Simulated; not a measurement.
# Rb4H4O4, a composed functional: a self-consistent calculation at fixed positions

Program: an electronic-structure code (development build), plane waves with its own PAW datasets. The cell is a known structure type with other elements put in, then strained and with its atoms displaced. It was generated, and needn't be a real material.

## Input

Lengths are in Å, energies in eV and positions fractional. Keys for the starting density, mixing and convergence are left out.

```yaml
crystal:
  lattice:
    - [5.966561, -0.003299, -0.085613]
    - [-0.002203, 4.143598, 0.108523]
    - [-2.820546, 0.200807, 7.505584]
  atoms:
    - { symbol: Rb, position: [0.79312, 0.278344, 0.06798] }
    - { symbol: Rb, position: [0.704, 0.74198, 0.426956] }
    - { symbol: Rb, position: [0.252135, 0.748128, 0.946355] }
    - { symbol: Rb, position: [0.265869, 0.240752, 0.565057] }
    - { symbol: H, position: [0.302846, 0.135586, 0.226208] }
    - { symbol: H, position: [0.20013, 0.649649, 0.25971] }
    - { symbol: H, position: [0.693918, 0.82925, 0.751605] }
    - { symbol: H, position: [0.804318, 0.379086, 0.733697] }
    - { symbol: O, position: [0.444772, 0.259362, 0.209152] }
    - { symbol: O, position: [0.050082, 0.777225, 0.281248] }
    - { symbol: O, position: [0.538304, 0.694317, 0.791535] }
    - { symbol: O, position: [0.95111, 0.228904, 0.707888] }
kpoints:
  mp_grid: { grid: [3, 4, 3], shift: [0.5, 0.5, 0.0] }
magnetization:
  spin_polarized: false
scf:
  occupations: { method: gaussian, width: 0.049 }
  lower_state_search: "off"
hamiltonian:
  pseudopotentials: { kind: paw }
  xc:
    exchange: { pbe: { weight: 1.0, kappa: 0.708, mu: 0.1667 } }
    correlation: lyp
basis:
  ecutwfc: 420
```

## Result

- Free energy: -15260.5580 eV per cell, -1271.7132 eV per atom (its zero depends on the PAW datasets)
- Energy extrapolated to zero smearing: -15260.5580 eV per cell
- Valence electrons: 64
- k-points at the start of the run: 18
- Spin: not polarised

Electrons near each atom are the smooth valence density's integral over a sphere (radii in Å: Rb 1.40, H 0.66, O 0.95). The spheres may overlap, only waves up to 11 Å⁻¹ are summed, and the values aren't ionic charges.

| Atom | Electrons |
|---|---|
| Rb 1 | 7.51 |
| Rb 2 | 7.50 |
| Rb 3 | 7.53 |
| Rb 4 | 7.51 |
| H 5 | 0.91 |
| H 6 | 0.78 |
| H 7 | 0.65 |
| H 8 | 0.71 |
| O 9 | 5.73 |
| O 10 | 5.66 |
| O 11 | 5.60 |
| O 12 | 5.61 |

Long-wave Fourier components of the smooth valence density, as its integral over the cell times exp(-iG·r), in electrons:

| h k l | d, Å | Re | Im |
|---|---|---|---|
| 0 0 1 | 7.457 | 0.63 | -1.08 |
| 1 0 0 | 5.554 | -0.95 | -1.15 |
| 1 0 -1 | 5.526 | -2.47 | -0.04 |
| 0 1 0 | 4.139 | -1.69 | -0.13 |
| 1 0 1 | 3.833 | -1.77 | -0.75 |
| 1 0 -2 | 3.805 | 0.21 | 1.88 |
| 0 0 2 | 3.728 | -6.09 | -1.17 |
| 0 1 1 | 3.703 | -0.96 | -0.59 |
| 0 1 -1 | 3.541 | -2.28 | 1.75 |
| 1 1 0 | 3.348 | 2.75 | -3.87 |
| 1 -1 -1 | 3.347 | 1.72 | -1.23 |
| 1 -1 0 | 3.291 | 2.45 | 0.28 |
| 1 1 -1 | 3.280 | -1.58 | -1.76 |
| 2 0 -1 | 2.983 | 0.70 | 2.89 |

This state isn't known to be the ground state.
